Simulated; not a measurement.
# Au3Gd3In2, a composed functional: a self-consistent calculation at fixed positions

Program: an electronic-structure code (development build), plane waves with its own PAW datasets. The cell is a crystal's, with a point defect. It was generated, and needn't be a real material.

## Input

Lengths are in Å, energies in eV and positions fractional. Keys for the starting density, mixing and convergence are left out.

```yaml
crystal:
  lattice:
    - [7.487993, -0.059869, -0.039654]
    - [-3.795845, 6.944635, 0.117669]
    - [-0.020497, 0.058396, 3.9621]
  atoms:
    - { symbol: Au, position: [0.026172, 0.990694, 0.351841] }
    - { symbol: Au, position: [0.309959, 0.640824, 0.975737] }
    - { symbol: Au, position: [0.66036, 0.317793, 0.045397] }
    - { symbol: Gd, position: [0.612259, 0.016624, 0.551398] }
    - { symbol: Gd, position: [0.455218, 0.473481, 0.49106] }
    - { symbol: Gd, position: [0.976132, 0.560581, 0.554818] }
    - { symbol: In, position: [0.239139, 0.990896, 0.967207] }
    - { symbol: In, position: [0.734362, 0.754027, 0.018641] }
kpoints:
  mp_grid: { grid: [3, 3, 5], shift: [0.5, 0.0, 0.0] }
magnetization:
  spin_polarized: false
scf:
  occupations: { method: fermi_dirac }
  lower_state_search: "off"
hamiltonian:
  pseudopotentials: { kind: paw }
  xc: { exchange: { pbe: 0.8, slater: 0.2 }, correlation: pbe }
basis:
  ecutwfc: 420
```

## Result

- Free energy: -78149.4209 eV per cell, -9768.6776 eV per atom (its zero depends on the PAW datasets)
- Energy extrapolated to zero smearing: -78148.1110 eV per cell
- Valence electrons: 137
- k-points at the start of the run: 23
- Spin: not polarised

Electrons near each atom are the smooth valence density's integral over a sphere (radii in Å: Au 1.40, Gd 1.40, In 1.40). The spheres may overlap, only waves up to 11 Å⁻¹ are summed, and the values aren't ionic charges.

| Atom | Electrons |
|---|---|
| Au 1 | 18.16 |
| Au 2 | 17.95 |
| Au 3 | 17.93 |
| Gd 4 | 15.83 |
| Gd 5 | 15.93 |
| Gd 6 | 15.86 |
| In 7 | 11.85 |
| In 8 | 11.73 |

Long-wave Fourier components of the smooth valence density, as its integral over the cell times exp(-iG·r), in electrons:

| h k l | d, Å | Re | Im |
|---|---|---|---|
| 0 1 0 | 6.912 | -3.70 | 12.4 |
| 1 -1 0 | 6.626 | -0.48 | -10.4 |
| 1 0 0 | 6.542 | -10.4 | 3.91 |
| 0 0 1 | 3.961 | 0.73 | -4.83 |
| 1 -2 0 | 3.951 | 26.5 | -10.3 |
| 1 1 0 | 3.898 | 23.8 | 12.4 |
| 2 -1 0 | 3.744 | 11.6 | -20.1 |
| 0 1 1 | 3.480 | -6.66 | -2.01 |
| 0 2 0 | 3.456 | 32.8 | -6.85 |
| 1 -1 -1 | 3.434 | -0.03 | 10.7 |
| 1 0 1 | 3.395 | -7.58 | -12.8 |
| 0 1 -1 | 3.395 | 2.62 | 13.5 |
| 1 0 -1 | 3.381 | -13.1 | 1.60 |
| 1 -1 1 | 3.366 | -10.5 | -23.5 |

This state isn't known to be the ground state.
